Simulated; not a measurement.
# TbMo3, r2SCAN: a self-consistent calculation at fixed positions

Program: an electronic-structure code (development build), plane waves with its own PAW datasets. The cell is a known structure type with other elements put in, at an estimated volume. It was generated, and needn't be a real material.

## Input

Lengths are in Å, energies in eV and positions fractional. Keys for the starting density, mixing and convergence are left out.

```yaml
crystal:
  lattice:
    - [4.156207, 0.0, 0.0]
    - [0.0, 4.156207, 0.0]
    - [0.0, 0.0, 4.156207]
  atoms:
    - { symbol: Tb, position: [0.0, 0.0, 0.0] }
    - { symbol: Mo, position: [0.0, 0.5, 0.5] }
    - { symbol: Mo, position: [0.5, 0.0, 0.5] }
    - { symbol: Mo, position: [0.5, 0.5, 0.0] }
kpoints:
  mp_grid: { grid: [4, 4, 4], shift: [0.0, 0.0, 0.0] }
magnetization:
  spin_polarized: false
scf:
  occupations: { method: fermi_dirac }
  lower_state_search: standard
hamiltonian:
  pseudopotentials: { kind: paw }
  xc: r2scan
basis:
  ecutwfc: 500
```

## Result

- Free energy: -24850.7202 eV per cell, -6212.6800 eV per atom (its zero depends on the PAW datasets)
- Energy extrapolated to zero smearing: -24850.5973 eV per cell
- Valence electrons: 61
- k-points at the start of the run: 36 (the crystal's symmetry wasn't imposed)
- Spin: not polarised

Electrons near each atom are the smooth valence density's integral over a sphere (radii in Å: Tb 1.40, Mo 1.40). The spheres may overlap, only waves up to 11 Å⁻¹ are summed, and the values aren't ionic charges.

| Atom | Electrons |
|---|---|
| Tb 1 | 17.24 |
| Mo 2 | 12.65 |
| Mo 3 | 12.65 |
| Mo 4 | 12.65 |

Long-wave Fourier components of the smooth valence density, as its integral over the cell times exp(-iG·r), in electrons:

| h k l | d, Å | Re | Im |
|---|---|---|---|
| 0 0 1 | 4.156 | 4.23 | 0.00 |
| 0 1 0 | 4.156 | 4.23 | 0.00 |
| 1 0 0 | 4.156 | 4.23 | 0.00 |
| 0 1 1 | 2.939 | 3.88 | 0.00 |
| 0 1 -1 | 2.939 | 3.87 | 0.00 |
| 1 0 1 | 2.939 | 3.88 | 0.00 |
| 1 0 -1 | 2.939 | 3.87 | 0.00 |
| 1 1 0 | 2.939 | 3.88 | 0.00 |
| 1 -1 0 | 2.939 | 3.87 | 0.00 |
| 1 1 1 | 2.400 | 26.9 | 0.00 |
| 1 1 -1 | 2.400 | 26.8 | 0.00 |
| 1 -1 1 | 2.400 | 26.8 | 0.00 |
| 1 -1 -1 | 2.400 | 26.8 | 0.00 |
| 0 0 2 | 2.078 | 21.8 | 0.00 |

This state isn't known to be the ground state.
